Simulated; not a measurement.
# MgPtLiCeAu4Y2In2, r2SCAN: a self-consistent calculation at fixed positions

Program: an electronic-structure code (development build), plane waves with its own PAW datasets. The cell is a stack of two films. It was generated, and needn't be a real material.

## Input

Lengths are in Å, energies in eV and positions fractional. Keys for the starting density, mixing and convergence are left out.

```yaml
crystal:
  lattice:
    - [4.673884, 0.050461, -0.005079]
    - [2.293241, -4.09966, -0.031259]
    - [-0.013073, 0.085352, 11.946083]
  atoms:
    - { symbol: Mg, position: [0.692221, 0.796359, 0.109888] }
    - { symbol: Pt, position: [0.316438, 0.519148, 0.035536] }
    - { symbol: Li, position: [0.97819, 0.143751, 0.193496] }
    - { symbol: Ce, position: [0.407583, 0.43005, 0.26818] }
    - { symbol: Au, position: [0.440118, 0.447285, 0.534675] }
    - { symbol: Au, position: [0.773691, 0.777731, 0.851637] }
    - { symbol: Au, position: [0.724911, 0.799697, 0.390339] }
    - { symbol: Au, position: [0.062348, 0.091982, 0.689817] }
    - { symbol: "Y", position: [0.118248, 0.08837, 0.45787] }
    - { symbol: "Y", position: [0.443538, 0.451262, 0.789886] }
    - { symbol: In, position: [0.757515, 0.808734, 0.625596] }
    - { symbol: In, position: [0.03462, 0.144617, 0.952466] }
kpoints:
  mp_grid: { grid: [5, 5, 2], shift: [0.0, 0.0, 0.0] }
magnetization:
  spin_polarized: false
scf:
  occupations: { method: gaussian, width: 0.1233 }
  lower_state_search: standard
hamiltonian:
  pseudopotentials: { kind: paw }
  xc: r2scan
basis:
  ecutwfc: 500
```

## Result

- Free energy: -92860.1925 eV per cell, -7738.3494 eV per atom (its zero depends on the PAW datasets)
- Energy extrapolated to zero smearing: -92860.1575 eV per cell
- Valence electrons: 167
- k-points at the start of the run: 26
- Spin: not polarised

Electrons near each atom are the smooth valence density's integral over a sphere (radii in Å: Mg 1.40, Pt 1.40, Li 1.40, Ce 1.40, Au 1.40, Y 1.40, In 1.40). The spheres may overlap, only waves up to 11 Å⁻¹ are summed, and the values aren't ionic charges.

| Atom | Electrons |
|---|---|
| Mg 1 | 9.01 |
| Pt 2 | 17.05 |
| Li 3 | 2.93 |
| Ce 4 | 9.43 |
| Au 5 | 18.06 |
| Au 6 | 18.08 |
| Au 7 | 18.09 |
| Au 8 | 18.13 |
| Y 9 | 9.12 |
| Y 10 | 9.04 |
| In 11 | 11.73 |
| In 12 | 11.53 |

Long-wave Fourier components of the smooth valence density, as its integral over the cell times exp(-iG·r), in electrons:

| h k l | d, Å | Re | Im |
|---|---|---|---|
| 0 0 1 | 11.945 | -8.09 | 20.1 |
| 0 0 2 | 5.973 | 15.4 | 2.52 |
| 0 1 0 | 4.124 | -2.20 | 15.7 |
| 1 0 0 | 4.104 | -3.95 | 9.54 |
| 1 1 0 | 4.029 | -1.83 | 12.4 |
| 0 0 3 | 3.982 | 4.93 | -9.35 |
| 0 1 -1 | 3.915 | -10.8 | -7.27 |
| 1 0 1 | 3.887 | 4.43 | 8.78 |
| 0 1 1 | 3.881 | -3.80 | 12.0 |
| 1 0 -1 | 3.875 | 9.10 | -19.7 |
| 1 1 -1 | 3.828 | -7.62 | -3.80 |
| 1 1 1 | 3.807 | 6.13 | 9.01 |
| 0 1 -2 | 3.416 | -2.06 | -5.28 |
| 1 0 2 | 3.390 | -22.1 | -8.41 |

This state isn't known to be the ground state.
